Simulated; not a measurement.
# HAg2Mn, r2SCAN: a self-consistent calculation at fixed positions

Program: an electronic-structure code (development build), plane waves with its own PAW datasets. The cell is a known structure type with other elements put in, then strained and with its atoms displaced. It was generated, and needn't be a real material.

## Input

Lengths are in Å, energies in eV and positions fractional. Keys for the starting density, mixing and convergence are left out.

```yaml
crystal:
  lattice:
    - [-0.059782, 2.960414, 3.187899]
    - [2.879799, 0.003797, 3.124321]
    - [2.940896, 2.957933, -0.0573]
  atoms:
    - { symbol: H, position: [0.962463, 0.95522, 0.06853] }
    - { symbol: Ag, position: [0.343972, 0.19811, 0.232581] }
    - { symbol: Ag, position: [0.725353, 0.784371, 0.721173] }
    - { symbol: Mn, position: [0.507697, 0.507562, 0.480702] }
kpoints:
  mp_grid: { grid: [5, 5, 5], shift: [0.0, 0.0, 0.0] }
magnetization:
  spin_polarized: false
scf:
  occupations: { method: fermi_dirac }
  lower_state_search: "off"
hamiltonian:
  pseudopotentials: { kind: paw }
  xc: r2scan
basis:
  ecutwfc: 500
```

## Result

- Free energy: -19121.7312 eV per cell, -4780.4328 eV per atom (its zero depends on the PAW datasets)
- Energy extrapolated to zero smearing: -19121.6076 eV per cell
- Valence electrons: 54
- k-points at the start of the run: 63
- Spin: not polarised

Electrons near each atom are the smooth valence density's integral over a sphere (radii in Å: H 0.66, Ag 1.40, Mn 1.40). The spheres may overlap, only waves up to 11 Å⁻¹ are summed, and the values aren't ionic charges.

| Atom | Electrons |
|---|---|
| H 1 | 0.47 |
| Ag 2 | 18.29 |
| Ag 3 | 18.26 |
| Mn 4 | 14.51 |

Long-wave Fourier components of the smooth valence density, as its integral over the cell times exp(-iG·r), in electrons:

| h k l | d, Å | Re | Im |
|---|---|---|---|
| 1 0 0 | 3.535 | -20.7 | 2.91 |
| 0 0 1 | 3.531 | -11.6 | -1.79 |
| 1 1 1 | 3.446 | -6.74 | -0.31 |
| 0 1 0 | 3.441 | -3.15 | 1.13 |
| 1 1 0 | 3.183 | -14.5 | 3.51 |
| 1 0 1 | 2.957 | -11.9 | 2.30 |
| 0 1 1 | 2.939 | -12.8 | -4.14 |
| 1 0 -1 | 2.203 | 25.1 | -7.44 |
| 2 1 1 | 2.169 | 24.2 | -3.81 |
| 0 1 -1 | 2.164 | 25.8 | -2.67 |
| 1 2 1 | 2.118 | 26.1 | 0.64 |
| 1 1 2 | 2.085 | 25.3 | 3.22 |
| 1 -1 0 | 2.084 | 21.8 | -3.80 |
| 2 1 0 | 1.914 | -0.27 | -1.39 |

This state isn't known to be the ground state.
